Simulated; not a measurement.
# Ca4B4Mg4, r2SCAN: a self-consistent calculation at fixed positions

Program: an electronic-structure code (development build), plane waves with its own PAW datasets. The cell is a known structure type with other elements put in, then strained and with its atoms displaced. It was generated, and needn't be a real material.

## Input

Lengths are in Å, energies in eV and positions fractional. Keys for the starting density, mixing and convergence are left out.

```yaml
crystal:
  lattice:
    - [7.120658, 0.000754, -0.043872]
    - [0.000447, 4.245338, -0.0177]
    - [-0.04889, -0.03328, 7.934122]
  atoms:
    - { symbol: Ca, position: [0.037311, 0.323202, 0.678621] }
    - { symbol: Ca, position: [0.498473, 0.753491, 0.190169] }
    - { symbol: Ca, position: [0.549294, 0.196002, 0.820322] }
    - { symbol: Ca, position: [0.989617, 0.741649, 0.323318] }
    - { symbol: B, position: [0.26435, 0.233609, 0.426952] }
    - { symbol: B, position: [0.274695, 0.651736, 0.90555] }
    - { symbol: B, position: [0.789481, 0.20783, 0.129973] }
    - { symbol: B, position: [0.72179, 0.762438, 0.617086] }
    - { symbol: Mg, position: [0.123866, 0.216067, 0.062268] }
    - { symbol: Mg, position: [0.339594, 0.734656, 0.524771] }
    - { symbol: Mg, position: [0.629296, 0.259538, 0.442342] }
    - { symbol: Mg, position: [0.833141, 0.696503, 0.955461] }
kpoints:
  mp_grid: { grid: [3, 4, 3], shift: [0.5, 0.0, 0.5] }
magnetization:
  spin_polarized: false
scf:
  occupations: { method: fermi_dirac }
  lower_state_search: "off"
hamiltonian:
  pseudopotentials: { kind: paw }
  xc: r2scan
basis:
  ecutwfc: 500
```

## Result

- Free energy: -15613.9974 eV per cell, -1301.1665 eV per atom (its zero depends on the PAW datasets)
- Energy extrapolated to zero smearing: -15613.8623 eV per cell
- Valence electrons: 92
- k-points at the start of the run: 19
- Spin: not polarised

Electrons near each atom are the smooth valence density's integral over a sphere (radii in Å: Ca 1.40, B 1.15, Mg 1.40). The spheres may overlap, only waves up to 11 Å⁻¹ are summed, and the values aren't ionic charges.

| Atom | Electrons |
|---|---|
| Ca 1 | 8.48 |
| Ca 2 | 8.48 |
| Ca 3 | 8.46 |
| Ca 4 | 8.47 |
| B 5 | 2.48 |
| B 6 | 2.29 |
| B 7 | 2.41 |
| B 8 | 2.32 |
| Mg 9 | 8.97 |
| Mg 10 | 9.15 |
| Mg 11 | 9.00 |
| Mg 12 | 8.99 |

Long-wave Fourier components of the smooth valence density, as its integral over the cell times exp(-iG·r), in electrons:

| h k l | d, Å | Re | Im |
|---|---|---|---|
| 0 0 1 | 7.934 | -1.45 | -2.89 |
| 1 0 0 | 7.120 | -0.43 | 1.44 |
| 1 0 -1 | 5.332 | 8.38 | 4.87 |
| 1 0 1 | 5.267 | 6.87 | 4.38 |
| 0 1 0 | 4.245 | -3.52 | 0.42 |
| 0 0 2 | 3.967 | 10.3 | 1.61 |
| 0 1 -1 | 3.756 | -7.95 | 2.15 |
| 0 1 1 | 3.730 | 11.5 | -3.36 |
| 1 1 0 | 3.647 | -4.30 | -1.47 |
| 1 -1 0 | 3.646 | -4.64 | 0.99 |
| 2 0 0 | 3.560 | 9.32 | -6.26 |
| 1 0 -2 | 3.484 | 9.03 | 2.23 |
| 1 0 2 | 3.447 | -9.49 | -7.03 |
| 1 1 -1 | 3.330 | -13.2 | 0.08 |

This state isn't known to be the ground state.
